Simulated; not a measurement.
# Cu2Sc2O4, r2SCAN +U: a self-consistent calculation at fixed positions

Program: an electronic-structure code (development build), plane waves with its own PAW datasets. The cell matches entry 4000161 of the Crystallography Open Database, at 1.037 times its volume per atom.

## Input

Lengths are in Å, energies in eV and positions fractional. Keys for the starting density, mixing and convergence are left out.

```yaml
crystal:
  lattice:
    - [3.25610899, 0.0, 0.0]
    - [-1.62805449, 2.81986953, 0.0]
    - [0.0, 0.0, 11.5425739]
  atoms:
    - { symbol: Cu, position: [0.3333, 0.6667, 0.25] }
    - { symbol: Cu, position: [0.6666, 0.3333, 0.75] }
    - { symbol: Sc, position: [0.0, 0.0, 0.0] }
    - { symbol: Sc, position: [0.0, 0.0, 0.5] }
    - { symbol: O, position: [0.3333, 0.6667, 0.0895] }
    - { symbol: O, position: [0.6666, 0.3333, 0.5895] }
    - { symbol: O, position: [0.3333, 0.6667, 0.4105] }
    - { symbol: O, position: [0.6667, 0.3334, 0.9105] }
kpoints:
  mp_grid: { grid: [6, 6, 2], shift: [0.0, 0.0, 0.0] }
magnetization:
  spin_polarized: true
scf:
  occupations: { method: fermi_dirac, width: 0.0352 }
hamiltonian:
  pseudopotentials: { kind: paw }
  xc: r2scan
  hubbard:
    projectors: all-electron-ortho-atomic
    sites:
      - { species: Cu, l: d, u_eff: 1.02 }
      - { species: O, l: p, u_eff: 2.07 }
basis:
  ecutwfc: 500
```

## Result

- Free energy: -19824.9364 eV per cell, -2478.1170 eV per atom (its zero depends on the PAW datasets)
- Energy extrapolated to zero smearing: -19824.9364 eV per cell
- Valence electrons: 84
- k-points at the start of the run: 40
- Spin: collinear, with every site's spin moment under 0.01 μB

Electrons near each atom are the smooth valence density's integral over a sphere (radii in Å: Cu 1.40, Sc 1.40, O 0.95). The spheres may overlap, only waves up to 11 Å⁻¹ are summed, and the values aren't ionic charges.

| Atom | Electrons |
|---|---|
| Cu 1 | 18.91 |
| Cu 2 | 18.91 |
| Sc 3 | 9.78 |
| Sc 4 | 9.78 |
| O 5 | 5.81 |
| O 6 | 5.81 |
| O 7 | 5.81 |
| O 8 | 5.81 |

Long-wave Fourier components of the smooth valence density, as its integral over the cell times exp(-iG·r), in electrons:

| h k l | d, Å | Re | Im |
|---|---|---|---|
| 0 0 2 | 5.771 | -7.14 | 0.00 |
| 0 0 4 | 2.886 | 29.7 | 0.00 |
| 1 0 0 | 2.820 | -11.1 | -0.01 |
| 1 -1 0 | 2.820 | -11.1 | -0.01 |
| 0 1 0 | 2.820 | -11.1 | 0.00 |
| 1 0 1 | 2.739 | -32.0 | -0.01 |
| 1 0 -1 | 2.739 | 32.0 | 0.01 |
| 1 -1 1 | 2.739 | 32.0 | 0.01 |
| 1 -1 -1 | 2.739 | -32.0 | -0.01 |
| 0 1 1 | 2.739 | 32.0 | 0.00 |
| 0 1 -1 | 2.739 | -32.0 | 0.00 |
| 1 0 2 | 2.534 | 20.6 | 0.01 |
| 1 0 -2 | 2.534 | 20.6 | 0.00 |
| 1 -1 2 | 2.534 | 20.6 | 0.00 |

This state isn't known to be the ground state.
